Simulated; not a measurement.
# B4Ir4Ce2, PBE +U: a self-consistent calculation at fixed positions

Program: an electronic-structure code (development build), plane waves with its own PAW datasets. The cell is a known structure type with other elements put in, at an estimated volume. It was generated, and needn't be a real material.

## Input

Lengths are in Å, energies in eV and positions fractional. Keys for the starting density, mixing and convergence are left out.

```yaml
crystal:
  lattice:
    - [0.0, 4.72142643, 2.96775321]
    - [0.0, -4.72142643, 2.96775321]
    - [5.48347197, 0.0, -2.96775321]
  atoms:
    - { symbol: B, position: [0.694, 0.806, 0.25] }
    - { symbol: B, position: [0.056, 0.444, 0.25] }
    - { symbol: B, position: [0.306, 0.194, 0.75] }
    - { symbol: B, position: [0.944, 0.556, 0.75] }
    - { symbol: Ir, position: [0.74713, 0.49713, 0.99426], spin: 1.0 }
    - { symbol: Ir, position: [0.00287, 0.75287, 0.50574], spin: 1.0 }
    - { symbol: Ir, position: [0.25287, 0.50287, 0.00574], spin: 1.0 }
    - { symbol: Ir, position: [0.99713, 0.24713, 0.49426], spin: 1.0 }
    - { symbol: Ce, position: [0.375, 0.125, 0.25], spin: 1.0 }
    - { symbol: Ce, position: [0.625, 0.875, 0.75], spin: 1.0 }
kpoints:
  mp_grid: { grid: [4, 4, 4], shift: [0.5, 0.5, 0.0] }
magnetization:
  spin_polarized: true
scf:
  occupations: { method: cold, width: 0.0126 }
hamiltonian:
  pseudopotentials: { kind: paw }
  xc: pbe
  hubbard:
    projectors: all-electron-ortho-atomic
    sites:
      - { species: Ce, l: f, u_eff: 4.13 }
      - { species: Ir, l: d, u_eff: 1.75 }
basis:
  ecutwfc: 420
```

## Result

- Free energy: -61515.8841 eV per cell, -6151.5884 eV per atom (its zero depends on the PAW datasets)
- Energy extrapolated to zero smearing: -61515.8841 eV per cell
- Valence electrons: 104
- k-points at the start of the run: 15
- Spin: collinear
- Total spin moment of the cell: about 2.4 μB

Electrons near each atom are the smooth valence density's integral over a sphere (radii in Å: B 1.15, Ir 1.40, Ce 1.40). The spheres may overlap, only waves up to 11 Å⁻¹ are summed, and the values aren't ionic charges. The spin moments are the program's own, from other spheres that don't overlap.

| Atom | Electrons | Spin moment, μB |
|---|---|---|
| B 1 | 3.06 | 0.00 |
| B 2 | 3.06 | 0.00 |
| B 3 | 3.06 | 0.00 |
| B 4 | 3.06 | 0.00 |
| Ir 5 | 16.40 | 0.01 |
| Ir 6 | 16.40 | 0.01 |
| Ir 7 | 16.40 | 0.01 |
| Ir 8 | 16.40 | 0.01 |
| Ce 9 | 9.31 | 1.02 |
| Ce 10 | 9.31 | 1.02 |

Long-wave Fourier components of the smooth valence density, as its integral over the cell times exp(-iG·r), in electrons:

| h k l | d, Å | Re | Im |
|---|---|---|---|
| 0 1 0 | 4.569 | -18.0 | 0.00 |
| 0 1 -1 | 4.569 | -18.0 | 0.00 |
| 1 0 0 | 4.569 | 18.0 | 0.00 |
| 1 0 -1 | 4.569 | -18.0 | 0.00 |
| 1 -1 1 | 3.578 | -5.53 | 0.00 |
| 1 -1 -1 | 3.578 | 5.53 | 0.00 |
| 0 1 1 | 2.956 | -25.5 | 0.00 |
| 0 1 -2 | 2.956 | -25.5 | 0.00 |
| 1 0 1 | 2.956 | -25.5 | 0.00 |
| 1 0 -2 | 2.956 | 25.5 | 0.00 |
| 0 0 2 | 2.742 | 23.5 | 0.00 |
| 1 -2 0 | 2.696 | -9.19 | 0.00 |
| 1 -2 1 | 2.696 | 9.19 | 0.00 |
| 2 -1 0 | 2.696 | 9.19 | 0.00 |

This state isn't known to be the ground state. An open f shell has many self-consistent states, and a run often ends in a higher one.
